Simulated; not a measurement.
# Ta4O10, revPBE: a self-consistent calculation at fixed positions

Program: an electronic-structure code (development build), plane waves with its own PAW datasets. The cell matches entry 2102123 of the Crystallography Open Database, at 1.000 times its volume per atom.

## Input

Lengths are in Å, energies in eV and positions fractional. Keys for the starting density, mixing and convergence are left out.

```yaml
crystal:
  lattice:
    - [6.39265, 2.42685, 0.0]
    - [6.39265, -2.42685, 0.0]
    - [1.36195, 0.0, -5.35719]
  atoms:
    - { symbol: Ta, position: [0.3865, 0.8925, 0.7377] }
    - { symbol: Ta, position: [0.1075, 0.6135, 0.7623] }
    - { symbol: Ta, position: [0.6135, 0.1075, 0.2623] }
    - { symbol: Ta, position: [0.8925, 0.3865, 0.2377] }
    - { symbol: O, position: [0.102, 0.898, 0.75] }
    - { symbol: O, position: [0.898, 0.102, 0.25] }
    - { symbol: O, position: [0.44, 0.338, 0.01] }
    - { symbol: O, position: [0.662, 0.56, 0.49] }
    - { symbol: O, position: [0.56, 0.662, 0.99] }
    - { symbol: O, position: [0.338, 0.44, 0.51] }
    - { symbol: O, position: [0.73, 0.868, 0.645] }
    - { symbol: O, position: [0.132, 0.27, 0.855] }
    - { symbol: O, position: [0.27, 0.132, 0.355] }
    - { symbol: O, position: [0.868, 0.73, 0.145] }
kpoints:
  mp_grid: { grid: [4, 4, 4], shift: [0.0, 0.0, 0.5] }
magnetization:
  spin_polarized: false
scf:
  occupations: { method: cold, width: 0.1452 }
  lower_state_search: "off"
hamiltonian:
  pseudopotentials: { kind: paw }
  xc: revpbe
basis:
  ecutwfc: 420
```

## Result

- Free energy: -45463.9265 eV per cell, -3247.4233 eV per atom (its zero depends on the PAW datasets)
- Energy extrapolated to zero smearing: -45463.9265 eV per cell
- Valence electrons: 112
- k-points at the start of the run: 20
- Spin: not polarised

Electrons near each atom are the smooth valence density's integral over a sphere (radii in Å: Ta 1.40, O 0.95). The spheres may overlap, only waves up to 11 Å⁻¹ are summed, and the values aren't ionic charges.

| Atom | Electrons |
|---|---|
| Ta 1 | 12.47 |
| Ta 2 | 12.47 |
| Ta 3 | 12.47 |
| Ta 4 | 12.47 |
| O 5 | 5.84 |
| O 6 | 5.84 |
| O 7 | 5.98 |
| O 8 | 5.98 |
| O 9 | 5.98 |
| O 10 | 5.98 |
| O 11 | 5.82 |
| O 12 | 5.82 |
| O 13 | 5.82 |
| O 14 | 5.82 |

Long-wave Fourier components of the smooth valence density, as its integral over the cell times exp(-iG·r), in electrons:

| h k l | d, Å | Re | Im |
|---|---|---|---|
| 1 1 0 | 6.196 | -10.8 | 0.00 |
| 0 1 0 | 4.519 | -0.62 | 0.00 |
| 1 0 0 | 4.519 | -0.62 | 0.00 |
| 0 1 1 | 3.618 | -26.5 | 0.00 |
| 1 0 1 | 3.618 | 26.5 | 0.00 |
| 0 1 -1 | 3.311 | 19.8 | 0.00 |
| 1 0 -1 | 3.311 | -19.8 | 0.00 |
| 1 2 0 | 3.146 | 2.29 | 0.00 |
| 2 1 0 | 3.146 | 2.29 | 0.00 |
| 2 2 0 | 3.098 | -26.8 | 0.00 |
| 1 2 1 | 2.966 | 18.8 | 0.00 |
| 2 1 1 | 2.966 | -18.8 | 0.00 |
| 1 1 2 | 2.714 | 10.3 | 0.00 |
| 0 0 2 | 2.679 | -18.3 | 0.00 |

This state isn't known to be the ground state.
